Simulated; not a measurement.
# Zn2W2O8, PBE with spin-orbit coupling: a self-consistent calculation at fixed positions

Program: an electronic-structure code (development build), plane waves with its own PAW datasets. The cell is strained, with displaced atoms. It was generated, and needn't be a real material.

## Input

Lengths are in Å, energies in eV and positions fractional. Keys for the starting density, mixing and convergence are left out.

```yaml
crystal:
  lattice:
    - [4.82129824, 0.00324225, 0.0236831]
    - [0.00395196, 5.80301183, 0.01942408]
    - [-0.03101364, 0.0166916, 5.03650174]
  atoms:
    - { symbol: Zn, position: [0.50709069, 0.68684082, 0.26103135] }
    - { symbol: Zn, position: [0.49891628, 0.31953082, 0.75644317] }
    - { symbol: W, position: [0.00012566, 0.16979687, 0.22508474] }
    - { symbol: W, position: [0.01073034, 0.82181569, 0.73536732] }
    - { symbol: O, position: [0.24654063, 0.36563036, 0.38835647] }
    - { symbol: O, position: [0.74864186, 0.36036107, 0.10627182] }
    - { symbol: O, position: [0.75117564, 0.63378009, 0.60934839] }
    - { symbol: O, position: [0.2437456, 0.64363246, 0.89783962] }
    - { symbol: O, position: [0.1730572, 0.89950692, 0.46259996] }
    - { symbol: O, position: [0.79744823, 0.89849706, 0.03450228] }
    - { symbol: O, position: [0.79979192, 0.08661461, 0.54041474] }
    - { symbol: O, position: [0.18578736, 0.10161631, 0.98042346] }
kpoints:
  mp_grid: { grid: [4, 3, 4], shift: [0.5, 0.5, 0.0] }
magnetization:
  noncollinear: true
  spin_orbit: true
scf:
  occupations: { method: fermi_dirac }
hamiltonian:
  pseudopotentials: { kind: paw_fr }
  xc: pbe
basis:
  ecutwfc: 420
```

## Result

- Free energy: -31995.1645 eV per cell, -2666.2637 eV per atom (its zero depends on the PAW datasets)
- Energy extrapolated to zero smearing: -31995.1645 eV per cell
- Valence electrons: 100
- k-points at the start of the run: 24
- Spin: spinor wavefunctions, with every site's spin moment under 0.01 μB

Electrons near each atom are the smooth valence density's integral over a sphere (radii in Å: Zn 1.40, W 1.40, O 0.95). The spheres may overlap, only waves up to 11 Å⁻¹ are summed, and the values aren't ionic charges.

| Atom | Electrons |
|---|---|
| Zn 1 | 10.96 |
| Zn 2 | 10.92 |
| W 3 | 14.78 |
| W 4 | 14.71 |
| O 5 | 5.71 |
| O 6 | 5.81 |
| O 7 | 5.78 |
| O 8 | 5.82 |
| O 9 | 6.04 |
| O 10 | 5.82 |
| O 11 | 5.79 |
| O 12 | 6.15 |

Long-wave Fourier components of the smooth valence density, as its integral over the cell times exp(-iG·r), in electrons:

| h k l | d, Å | Re | Im |
|---|---|---|---|
| 0 1 0 | 5.803 | 5.53 | 0.90 |
| 0 0 1 | 5.037 | 0.74 | -0.49 |
| 1 0 0 | 4.821 | 8.71 | 0.41 |
| 0 1 1 | 3.816 | -5.61 | -3.89 |
| 0 1 -1 | 3.791 | 6.28 | -2.29 |
| 1 1 0 | 3.711 | 21.0 | 0.73 |
| 1 -1 0 | 3.706 | 21.2 | -0.20 |
| 1 0 -1 | 3.485 | 0.40 | -0.17 |
| 1 0 1 | 3.481 | 0.48 | -0.38 |
| 1 -1 -1 | 2.992 | -28.4 | 2.27 |
| 1 1 1 | 2.992 | -26.0 | -0.80 |
| 1 1 -1 | 2.983 | 28.2 | -2.47 |
| 1 -1 1 | 2.978 | 25.4 | -0.23 |
| 0 2 0 | 2.901 | -16.0 | 0.36 |

This state isn't known to be the ground state.
